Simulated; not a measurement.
# Cu2Al4O8, PBEsol: a self-consistent calculation at fixed positions

Program: an electronic-structure code (development build), plane waves with its own PAW datasets. The cell is strained, with displaced atoms. It was generated, and needn't be a real material.

## Input

Lengths are in Å, energies in eV and positions fractional. Keys for the starting density, mixing and convergence are left out.

```yaml
crystal:
  lattice:
    - [0.001728, 3.999967, 4.002579]
    - [3.973656, 0.059941, 3.944366]
    - [4.049812, 4.01791, -0.016215]
  atoms:
    - { symbol: Cu, position: [0.001946, 0.003749, 0.999153] }
    - { symbol: Cu, position: [0.263008, 0.243156, 0.253195] }
    - { symbol: Al, position: [0.614573, 0.626113, 0.626592] }
    - { symbol: Al, position: [0.128138, 0.616687, 0.629327] }
    - { symbol: Al, position: [0.620062, 0.617124, 0.144839] }
    - { symbol: Al, position: [0.614277, 0.141216, 0.621646] }
    - { symbol: O, position: [0.374492, 0.357173, 0.389803] }
    - { symbol: O, position: [0.360424, 0.881696, 0.877206] }
    - { symbol: O, position: [0.363007, 0.384342, 0.878998] }
    - { symbol: O, position: [0.885131, 0.361191, 0.870336] }
    - { symbol: O, position: [0.870045, 0.373719, 0.375278] }
    - { symbol: O, position: [0.873166, 0.891464, 0.870091] }
    - { symbol: O, position: [0.379405, 0.858553, 0.377964] }
    - { symbol: O, position: [0.858693, 0.892424, 0.374569] }
kpoints:
  mp_grid: { grid: [4, 4, 4], shift: [0.0, 0.0, 0.0] }
magnetization:
  spin_polarized: false
scf:
  occupations: { method: fermi_dirac }
  lower_state_search: "off"
hamiltonian:
  pseudopotentials: { kind: paw }
  xc: pbesol
basis:
  ecutwfc: 420
```

## Result

- Free energy: -19767.6771 eV per cell, -1411.9769 eV per atom (its zero depends on the PAW datasets)
- Energy extrapolated to zero smearing: -19767.5434 eV per cell
- Valence electrons: 98
- k-points at the start of the run: 36
- Spin: not polarised

Electrons near each atom are the smooth valence density's integral over a sphere (radii in Å: Cu 1.40, Al 1.40, O 0.95). The spheres may overlap, only waves up to 11 Å⁻¹ are summed, and the values aren't ionic charges.

| Atom | Electrons |
|---|---|
| Cu 1 | 21.60 |
| Cu 2 | 20.83 |
| Al 3 | 3.17 |
| Al 4 | 3.17 |
| Al 5 | 3.12 |
| Al 6 | 3.38 |
| O 7 | 5.90 |
| O 8 | 5.86 |
| O 9 | 5.85 |
| O 10 | 5.90 |
| O 11 | 5.82 |
| O 12 | 5.80 |
| O 13 | 5.89 |
| O 14 | 5.80 |

Long-wave Fourier components of the smooth valence density, as the integral over the cell of the density times exp(-iG·r), in electrons:

| h k l | d, Å | Re | Im |
|---|---|---|---|
| 0 0 1 | 4.649 | 13.7 | -14.2 |
| 1 1 1 | 4.625 | 15.8 | 14.6 |
| 1 0 0 | 4.622 | 13.4 | -15.2 |
| 0 1 0 | 4.533 | 16.3 | -16.4 |
| 0 1 1 | 4.010 | 0.73 | -0.57 |
| 1 1 0 | 3.981 | 0.92 | 0.06 |
| 1 0 1 | 3.978 | 2.38 | 1.49 |
| 1 1 2 | 2.852 | 28.2 | -0.04 |
| 1 0 -1 | 2.852 | 28.2 | -2.75 |
| 2 1 1 | 2.829 | 28.0 | -2.56 |
| 1 2 1 | 2.799 | 28.1 | -2.71 |
| 0 1 -1 | 2.799 | 27.9 | 0.58 |
| 1 -1 0 | 2.797 | 27.8 | 0.45 |
| 0 1 2 | 2.438 | 13.4 | 13.2 |

This state isn't known to be the ground state.
